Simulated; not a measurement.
# MgF5, a composed functional: a self-consistent calculation at fixed positions

Program: an electronic-structure code (development build), plane waves with its own PAW datasets. The cell is a known structure type with other elements put in, at an estimated volume. It was generated, and needn't be a real material.

## Input

Lengths are in Å, energies in eV and positions fractional. Keys for the starting density, mixing and convergence are left out.

```yaml
crystal:
  lattice:
    - [0.0, 0.0, 4.337162]
    - [3.16215, -3.16215, 2.168581]
    - [3.16215, 3.16215, -2.168581]
  atoms:
    - { symbol: Mg, position: [0.0, 0.0, 0.0] }
    - { symbol: F, position: [0.113, 0.172, 0.398] }
    - { symbol: F, position: [0.285, 0.602, 0.172] }
    - { symbol: F, position: [0.887, 0.828, 0.602] }
    - { symbol: F, position: [0.715, 0.398, 0.828] }
    - { symbol: F, position: [0.5, 0.0, 0.0] }
kpoints:
  mp_grid: { grid: [5, 4, 4], shift: [0.0, 0.0, 0.0] }
magnetization:
  spin_polarized: false
scf:
  occupations: { method: tetrahedron }
  lower_state_search: "off"
hamiltonian:
  pseudopotentials: { kind: paw }
  xc: { exchange: r2scan, correlation: pbe }
basis:
  ecutwfc: 500
```

## Result

- Free energy: -5966.7973 eV per cell, -994.4662 eV per atom (its zero depends on the PAW datasets)
- Valence electrons: 45
- k-points at the start of the run: 42
- Spin: not polarised

Electrons near each atom are the smooth valence density's integral over a sphere (radii in Å: Mg 1.40, F 0.96). The spheres may overlap, only waves up to 11 Å⁻¹ are summed, and the values aren't ionic charges.

| Atom | Electrons |
|---|---|
| Mg 1 | 9.79 |
| F 2 | 6.48 |
| F 3 | 6.48 |
| F 4 | 6.48 |
| F 5 | 6.48 |
| F 6 | 6.53 |

Long-wave Fourier components of the smooth valence density, as its integral over the cell times exp(-iG·r), in electrons:

| h k l | d, Å | Re | Im |
|---|---|---|---|
| 0 0 1 | 4.472 | 10.2 | 0.00 |
| 0 1 0 | 4.472 | 10.2 | 0.00 |
| 1 0 0 | 3.577 | 7.99 | 0.00 |
| 1 0 -1 | 3.577 | 7.99 | 0.00 |
| 1 1 0 | 3.577 | 7.99 | 0.00 |
| 1 1 -1 | 3.577 | 7.99 | 0.00 |
| 0 1 1 | 3.162 | 4.45 | 0.00 |
| 0 1 -1 | 3.162 | 4.45 | 0.00 |
| 1 0 1 | 2.369 | -16.3 | 0.00 |
| 1 0 -2 | 2.369 | 6.60 | 0.00 |
| 1 1 1 | 2.369 | 6.60 | 0.00 |
| 1 1 -2 | 2.369 | -16.3 | 0.00 |
| 1 2 0 | 2.369 | -16.3 | 0.00 |
| 1 2 -1 | 2.369 | 6.60 | 0.00 |

This state isn't known to be the ground state.
